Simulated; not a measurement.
# RbTe, r2SCAN: a self-consistent calculation at fixed positions

Program: an electronic-structure code (development build), plane waves with its own PAW datasets. The cell is a known structure type with other elements put in, at an estimated volume. It was generated, and needn't be a real material.

## Input

Lengths are in Å, energies in eV and positions fractional. Keys for the starting density, mixing and convergence are left out.

```yaml
crystal:
  lattice:
    - [0.0, 3.133356, 3.133356]
    - [3.133356, 0.0, 3.133356]
    - [3.133356, 3.133356, 0.0]
  atoms:
    - { symbol: Rb, position: [0.0, 0.0, 0.0] }
    - { symbol: Te, position: [0.5, 0.5, 0.5] }
kpoints:
  mp_grid: { grid: [5, 5, 5], shift: [0.0, 0.0, 0.0] }
magnetization:
  spin_polarized: false
scf:
  occupations: { method: fermi_dirac }
  lower_state_search: "off"
hamiltonian:
  pseudopotentials: { kind: paw }
  xc: r2scan
basis:
  ecutwfc: 500
```

## Result

- Free energy: -10272.5686 eV per cell, -5136.2843 eV per atom (its zero depends on the PAW datasets)
- Energy extrapolated to zero smearing: -10272.5215 eV per cell
- Valence electrons: 25
- k-points at the start of the run: 10
- Spin: not polarised

Electrons near each atom are the smooth valence density's integral over a sphere (radii in Å: Rb 1.40, Te 1.40). The spheres may overlap, only waves up to 11 Å⁻¹ are summed, and the values aren't ionic charges.

| Atom | Electrons |
|---|---|
| Rb 1 | 7.63 |
| Te 2 | 14.18 |

Long-wave Fourier components of the smooth valence density, as its integral over the cell times exp(-iG·r), in electrons:

| h k l | d, Å | Re | Im |
|---|---|---|---|
| 0 1 0 | 3.618 | -5.76 | 0.00 |
| 1 0 0 | 3.618 | -5.76 | 0.00 |
| 1 1 1 | 3.618 | -5.76 | 0.00 |
| 0 0 1 | 3.618 | -5.76 | 0.00 |
| 0 1 1 | 3.133 | 14.2 | 0.00 |
| 1 0 1 | 3.133 | 14.2 | 0.00 |
| 1 1 0 | 3.133 | 14.2 | 0.00 |
| 1 1 2 | 2.216 | 9.24 | 0.00 |
| 1 -1 0 | 2.216 | 9.24 | 0.00 |
| 0 1 -1 | 2.216 | 9.24 | 0.00 |
| 1 0 -1 | 2.216 | 9.24 | 0.00 |
| 1 2 1 | 2.216 | 9.24 | 0.00 |
| 2 1 1 | 2.216 | 9.24 | 0.00 |
| 0 1 2 | 1.889 | -3.96 | 0.00 |

This state isn't known to be the ground state.
